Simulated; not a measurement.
# GeBi, PBEsol: a self-consistent calculation at fixed positions

Program: an electronic-structure code (development build), plane waves with its own PAW datasets. The cell is a known structure type with other elements put in, at an estimated volume. It was generated, and needn't be a real material.

## Input

Lengths are in Å, energies in eV and positions fractional. Keys for the starting density, mixing and convergence are left out.

```yaml
crystal:
  lattice:
    - [2.047009, 3.545518, 0.0]
    - [-2.047009, 3.545518, 0.0]
    - [0.0, -2.363679, 3.673815]
  atoms:
    - { symbol: Ge, position: [0.0, 0.0, 0.0] }
    - { symbol: Bi, position: [0.5, 0.5, 0.5] }
kpoints:
  mp_grid: { grid: [5, 5, 5], shift: [0.0, 0.0, 0.5] }
magnetization:
  spin_polarized: false
scf:
  occupations: { method: fermi_dirac }
  lower_state_search: "off"
hamiltonian:
  pseudopotentials: { kind: paw }
  xc: pbesol
basis:
  ecutwfc: 420
```

## Result

- Free energy: -16495.1424 eV per cell, -8247.5712 eV per atom (its zero depends on the PAW datasets)
- Energy extrapolated to zero smearing: -16495.1238 eV per cell
- Valence electrons: 29
- k-points at the start of the run: 19
- Spin: not polarised

Electrons near each atom are the smooth valence density's integral over a sphere (radii in Å: Ge 1.40, Bi 1.40). The spheres may overlap, only waves up to 11 Å⁻¹ are summed, and the values aren't ionic charges.

| Atom | Electrons |
|---|---|
| Ge 1 | 12.71 |
| Bi 2 | 12.78 |

Long-wave Fourier components of the smooth valence density, as its integral over the cell times exp(-iG·r), in electrons:

| h k l | d, Å | Re | Im |
|---|---|---|---|
| 0 0 1 | 3.674 | 1.17 | 0.00 |
| 0 1 0 | 3.375 | 1.41 | 0.00 |
| 1 1 -1 | 3.375 | 1.41 | 0.00 |
| 1 0 0 | 3.375 | 1.41 | 0.00 |
| 0 1 -1 | 2.982 | 17.4 | 0.00 |
| 1 0 -1 | 2.982 | 17.4 | 0.00 |
| 1 1 0 | 2.982 | 17.4 | 0.00 |
| 1 1 -2 | 2.176 | 12.8 | 0.00 |
| 0 1 1 | 2.176 | 12.8 | 0.00 |
| 1 0 1 | 2.176 | 12.8 | 0.00 |
| 1 2 -1 | 2.047 | 12.0 | 0.00 |
| 1 -1 0 | 2.047 | 12.0 | 0.00 |
| 2 1 -1 | 2.047 | 12.0 | 0.00 |
| 0 1 -2 | 1.872 | 3.05 | 0.00 |

This state isn't known to be the ground state.
